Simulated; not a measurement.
# Tm2Fe2O6, PBE: a self-consistent calculation at fixed positions

Program: an electronic-structure code (development build), plane waves with its own PAW datasets. The cell is a slab in vacuum. It was generated, and needn't be a real material.

## Input

Lengths are in Å, energies in eV and positions fractional. Keys for the starting density, mixing and convergence are left out.

```yaml
crystal:
  lattice:
    - [5.482641, 0.0, 0.0]
    - [-0.070528, -5.588417, 0.0]
    - [0.0, 0.0, 13.623864]
  atoms:
    - { symbol: Tm, position: [0.927673, 0.102006, 0.057505] }
    - { symbol: Tm, position: [0.420907, 0.597431, 0.053698] }
    - { symbol: Fe, position: [0.400314, 0.046123, 0.204575] }
    - { symbol: Fe, position: [0.911058, 0.508814, 0.209194] }
    - { symbol: O, position: [0.677008, 0.277679, 0.230226] }
    - { symbol: O, position: [0.108302, 0.203081, 0.193448] }
    - { symbol: O, position: [0.502777, 0.971521, 0.067495] }
    - { symbol: O, position: [0.673335, 0.77326, 0.234339] }
    - { symbol: O, position: [0.203402, 0.709294, 0.198512] }
    - { symbol: O, position: [0.848439, 0.470686, 0.06905] }
kpoints:
  mp_grid: { grid: [4, 3, 1], shift: [0.0, 0.0, 0.0] }
magnetization:
  spin_polarized: false
scf:
  occupations: { method: fermi_dirac }
  lower_state_search: "off"
hamiltonian:
  pseudopotentials: { kind: paw }
  xc: pbe
basis:
  ecutwfc: 420
```

## Result

- Free energy: -38185.2880 eV per cell, -3818.5288 eV per atom (its zero depends on the PAW datasets)
- Energy extrapolated to zero smearing: -38184.7123 eV per cell
- Valence electrons: 114
- k-points at the start of the run: 7
- Spin: not polarised

Electrons near each atom are the smooth valence density's integral over a sphere (radii in Å: Tm 1.40, Fe 1.40, O 0.95). The spheres may overlap, only waves up to 11 Å⁻¹ are summed, and the values aren't ionic charges.

| Atom | Electrons |
|---|---|
| Tm 1 | 20.98 |
| Tm 2 | 20.87 |
| Fe 3 | 15.82 |
| Fe 4 | 16.18 |
| O 5 | 5.51 |
| O 6 | 5.63 |
| O 7 | 5.60 |
| O 8 | 5.41 |
| O 9 | 5.51 |
| O 10 | 5.62 |

Long-wave Fourier components of the smooth valence density, as the integral over the cell of the density times exp(-iG·r), in electrons:

| h k l | d, Å | Re | Im |
|---|---|---|---|
| 0 0 1 | 13.624 | 66.4 | -73.7 |
| 0 0 2 | 6.812 | -5.91 | -60.6 |
| 0 1 0 | 5.588 | -0.80 | -3.58 |
| 1 0 0 | 5.482 | -0.63 | 4.36 |
| 0 1 1 | 5.170 | -3.35 | -1.18 |
| 0 1 -1 | 5.170 | 3.16 | -1.98 |
| 1 0 1 | 5.086 | 2.03 | 0.53 |
| 1 0 -1 | 5.086 | -3.39 | 1.97 |
| 0 0 3 | 4.541 | -10.1 | -9.27 |
| 0 1 2 | 4.321 | -2.62 | 1.37 |
| 0 1 -2 | 4.321 | 3.13 | 2.90 |
| 1 0 2 | 4.271 | -2.95 | -1.54 |
| 1 0 -2 | 4.271 | -1.45 | 1.47 |
| 1 -1 0 | 3.938 | -11.6 | 14.6 |

This state isn't known to be the ground state. Spin polarisation was switched off, and a magnetic state may lie much lower.
